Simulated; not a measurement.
# Sn3Tl6Cl18, r2SCAN: a self-consistent calculation at fixed positions

Program: an electronic-structure code (development build), plane waves with its own PAW datasets. The cell is a slab in vacuum. It was generated, and needn't be a real material.

## Input

Lengths are in Å, energies in eV and positions fractional. Keys for the starting density, mixing and convergence are left out.

```yaml
crystal:
  lattice:
    - [7.147116, 0.0, 0.0]
    - [3.625558, -5.863014, 0.0]
    - [0.0, 0.0, 29.740371]
  atoms:
    - { symbol: Sn, position: [0.008596, 0.055084, 0.024174] }
    - { symbol: Sn, position: [0.352365, 0.392298, 0.224446] }
    - { symbol: Sn, position: [0.710296, 0.771953, 0.4048] }
    - { symbol: Tl, position: [0.3656, 0.368178, 0.074848] }
    - { symbol: Tl, position: [0.7086, 0.732959, 0.265635] }
    - { symbol: Tl, position: [0.024216, 0.112673, 0.454421] }
    - { symbol: Tl, position: [0.056707, 0.062868, 0.167642] }
    - { symbol: Tl, position: [0.36404, 0.442146, 0.358761] }
    - { symbol: Tl, position: [0.707362, 0.788369, 0.550109] }
    - { symbol: Cl, position: [0.883068, 0.357873, 0.066598] }
    - { symbol: Cl, position: [0.212164, 0.730604, 0.266152] }
    - { symbol: Cl, position: [0.54882, 0.083812, 0.455447] }
    - { symbol: Cl, position: [0.527554, 0.565844, 0.169425] }
    - { symbol: Cl, position: [0.878684, 0.914449, 0.360728] }
    - { symbol: Cl, position: [0.186321, 0.25539, 0.555527] }
    - { symbol: Cl, position: [0.544079, 0.071915, 0.170161] }
    - { symbol: Cl, position: [0.866142, 0.416623, 0.370008] }
    - { symbol: Cl, position: [0.216236, 0.789806, 0.559062] }
    - { symbol: Cl, position: [0.882064, 0.904884, 0.072314] }
    - { symbol: Cl, position: [0.225984, 0.231492, 0.262815] }
    - { symbol: Cl, position: [0.565194, 0.598734, 0.461075] }
    - { symbol: Cl, position: [0.366225, 0.872538, 0.074736] }
    - { symbol: Cl, position: [0.690099, 0.234446, 0.262268] }
    - { symbol: Cl, position: [0.02637, 0.62755, 0.448085] }
    - { symbol: Cl, position: [0.057401, 0.530288, 0.173278] }
    - { symbol: Cl, position: [0.388225, 0.925899, 0.362704] }
    - { symbol: Cl, position: [0.710968, 0.2493, 0.556585] }
kpoints:
  mp_grid: { grid: [3, 3, 1], shift: [0.0, 0.0, 0.0] }
magnetization:
  spin_polarized: false
scf:
  occupations: { method: fermi_dirac }
  lower_state_search: "off"
hamiltonian:
  pseudopotentials: { kind: paw }
  xc: r2scan
basis:
  ecutwfc: 500
```

## Result

- Free energy: -106395.9608 eV per cell, -3940.5911 eV per atom (its zero depends on the PAW datasets)
- Energy extrapolated to zero smearing: -106395.8303 eV per cell
- Valence electrons: 246
- k-points at the start of the run: 5
- Spin: not polarised

Electrons near each atom are the smooth valence density's integral over a sphere (radii in Å: Sn 1.40, Tl 1.40, Cl 1.28). The spheres may overlap, only waves up to 11 Å⁻¹ are summed, and the values aren't ionic charges.

| Atom | Electrons |
|---|---|
| Sn 1 | 12.47 |
| Sn 2 | 12.62 |
| Sn 3 | 12.52 |
| Tl 4 | 11.08 |
| Tl 5 | 11.09 |
| Tl 6 | 11.10 |
| Tl 7 | 11.09 |
| Tl 8 | 11.10 |
| Tl 9 | 11.06 |
| Cl 10 | 6.36 |
| Cl 11 | 6.27 |
| Cl 12 | 6.26 |
| Cl 13 | 6.19 |
| Cl 14 | 6.30 |
| Cl 15 | 5.96 |
| Cl 16 | 6.23 |
| Cl 17 | 6.29 |
| Cl 18 | 5.93 |
| Cl 19 | 6.34 |
| Cl 20 | 6.44 |
| Cl 21 | 6.20 |
| Cl 22 | 6.19 |
| Cl 23 | 6.28 |
| Cl 24 | 6.30 |
| Cl 25 | 6.27 |
| Cl 26 | 6.28 |
| Cl 27 | 5.97 |

Long-wave Fourier components of the smooth valence density, as its integral over the cell times exp(-iG·r), in electrons:

| h k l | d, Å | Re | Im |
|---|---|---|---|
| 0 0 1 | 29.740 | -38.1 | -125 |
| 0 0 2 | 14.870 | 23.3 | -14.5 |
| 0 0 3 | 9.914 | -18.6 | -18.9 |
| 0 0 4 | 7.435 | 8.63 | -15.4 |
| 1 1 0 | 6.127 | -1.64 | 5.46 |
| 1 0 0 | 6.079 | 2.16 | 0.97 |
| 1 1 1 | 6.001 | 36.4 | 6.81 |
| 1 1 -1 | 6.001 | 12.0 | -0.98 |
| 1 0 1 | 5.956 | 3.44 | -13.5 |
| 1 0 -1 | 5.956 | 18.1 | -29.3 |
| 0 0 5 | 5.948 | 24.5 | -15.7 |
| 0 1 0 | 5.863 | 8.40 | -2.04 |
| 0 1 1 | 5.752 | 0.28 | -14.1 |
| 0 1 -1 | 5.752 | 7.92 | -30.0 |

This state isn't known to be the ground state.
